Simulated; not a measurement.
# Ge2BLi4, PBEsol: a self-consistent calculation at fixed positions

Program: an electronic-structure code (development build), plane waves with its own PAW datasets. The cell is strained, with displaced atoms. It was generated, and needn't be a real material.

## Input

Lengths are in Å, energies in eV and positions fractional. Keys for the starting density, mixing and convergence are left out.

```yaml
crystal:
  lattice:
    - [4.537286, -0.023239, -0.129505]
    - [-2.288769, 3.776935, -0.013341]
    - [-2.452656, 1.143268, 6.248035]
  atoms:
    - { symbol: Ge, position: [0.415039, 0.586326, 0.227766] }
    - { symbol: Ge, position: [0.244382, 0.70963, 0.797596] }
    - { symbol: B, position: [0.141922, 0.867436, 0.363258] }
    - { symbol: Li, position: [0.845619, 0.145091, 0.513931] }
    - { symbol: Li, position: [0.708742, 0.309203, 0.097018] }
    - { symbol: Li, position: [0.999645, 0.019322, 0.97758] }
    - { symbol: Li, position: [0.546353, 0.481381, 0.625884] }
kpoints:
  mp_grid: { grid: [5, 5, 3], shift: [0.0, 0.0, 0.0] }
magnetization:
  spin_polarized: false
scf:
  occupations: { method: fermi_dirac, width: 0.0364 }
  lower_state_search: "off"
hamiltonian:
  pseudopotentials: { kind: paw }
  xc: pbesol
basis:
  ecutwfc: 420
```

## Result

- Free energy: -9470.7044 eV per cell, -1352.9578 eV per atom (its zero depends on the PAW datasets)
- Energy extrapolated to zero smearing: -9470.6986 eV per cell
- Valence electrons: 43
- k-points at the start of the run: 38
- Spin: not polarised

Electrons near each atom are the smooth valence density's integral over a sphere (radii in Å: Ge 1.40, B 1.15, Li 1.40). The spheres may overlap, only waves up to 11 Å⁻¹ are summed, and the values aren't ionic charges.

| Atom | Electrons |
|---|---|
| Ge 1 | 12.83 |
| Ge 2 | 12.82 |
| B 3 | 2.19 |
| Li 4 | 2.64 |
| Li 5 | 2.73 |
| Li 6 | 2.81 |
| Li 7 | 2.80 |

Long-wave Fourier components of the smooth valence density, as its integral over the cell times exp(-iG·r), in electrons:

| h k l | d, Å | Re | Im |
|---|---|---|---|
| 0 0 1 | 6.198 | 4.16 | -1.29 |
| 1 -1 -1 | 3.842 | -7.83 | 13.6 |
| 1 0 0 | 3.729 | -7.06 | -13.4 |
| 0 1 0 | 3.718 | -10.2 | 13.3 |
| 1 0 -1 | 3.658 | -4.39 | -11.4 |
| 1 -1 0 | 3.563 | -3.94 | 10.1 |
| 0 1 1 | 3.439 | -5.26 | 7.78 |
| 0 0 2 | 3.099 | -13.6 | 0.81 |
| 1 -1 -2 | 3.031 | 3.21 | -1.65 |
| 0 1 -1 | 2.985 | 2.95 | -1.84 |
| 1 0 1 | 2.873 | 4.16 | 3.90 |
| 1 0 -2 | 2.777 | 2.68 | 8.78 |
| 1 -1 1 | 2.655 | 3.06 | -9.76 |
| 0 1 2 | 2.592 | 5.38 | -9.54 |

This state isn't known to be the ground state.
